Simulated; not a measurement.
# HSiGaCa, r2SCAN: a self-consistent calculation at fixed positions

Program: an electronic-structure code (development build), plane waves with its own PAW datasets. The cell matches entry 4124017 of the Crystallography Open Database, at 1.000 times its volume per atom.

## Input

Lengths are in Å, energies in eV and positions fractional. Keys for the starting density, mixing and convergence are left out.

```yaml
crystal:
  lattice:
    - [4.091294, 0.0, 0.0]
    - [-2.045647, 3.543168, 0.0]
    - [0.0, 0.0, 4.763026]
  atoms:
    - { symbol: H, position: [0.6667, 0.3333, 0.925] }
    - { symbol: Si, position: [0.3333, 0.6667, 0.4337] }
    - { symbol: Ga, position: [0.6667, 0.3333, 0.5568] }
    - { symbol: Ca, position: [0.0, 0.0, 0.0] }
kpoints:
  mp_grid: { grid: [5, 5, 4], shift: [0.0, 0.0, 0.0] }
magnetization:
  spin_polarized: false
scf:
  occupations: { method: fermi_dirac }
  lower_state_search: "off"
hamiltonian:
  pseudopotentials: { kind: paw }
  xc: r2scan
basis:
  ecutwfc: 500
```

## Result

- Free energy: -6268.7622 eV per cell, -1567.1905 eV per atom (its zero depends on the PAW datasets)
- Energy extrapolated to zero smearing: -6268.7611 eV per cell
- Valence electrons: 28
- k-points at the start of the run: 33
- Spin: not polarised

Electrons near each atom are the smooth valence density's integral over a sphere (radii in Å: H 0.66, Si 1.40, Ga 1.40, Ca 1.40). The spheres may overlap, only waves up to 11 Å⁻¹ are summed, and the values aren't ionic charges.

| Atom | Electrons |
|---|---|
| H 1 | 0.68 |
| Si 2 | 3.40 |
| Ga 3 | 12.30 |
| Ca 4 | 8.41 |

Long-wave Fourier components of the smooth valence density, as its integral over the cell times exp(-iG·r), in electrons:

| h k l | d, Å | Re | Im |
|---|---|---|---|
| 0 0 1 | 4.763 | -4.28 | 3.21 |
| 1 0 0 | 3.543 | 0.09 | 7.78 |
| 0 1 0 | 3.543 | 0.09 | -7.78 |
| 1 -1 0 | 3.543 | 0.09 | -7.78 |
| 0 1 1 | 2.843 | 12.8 | 4.42 |
| 0 1 -1 | 2.843 | 6.27 | 7.41 |
| 1 0 1 | 2.843 | 6.27 | -7.41 |
| 1 0 -1 | 2.843 | 12.8 | -4.42 |
| 1 -1 1 | 2.843 | 12.8 | 4.41 |
| 1 -1 -1 | 2.843 | 6.27 | 7.41 |
| 0 0 2 | 2.381 | 11.1 | -4.45 |
| 1 1 0 | 2.046 | 11.2 | 0.00 |
| 1 -2 0 | 2.046 | 11.2 | 0.00 |
| 2 -1 0 | 2.046 | 11.2 | 0.00 |

This state isn't known to be the ground state.
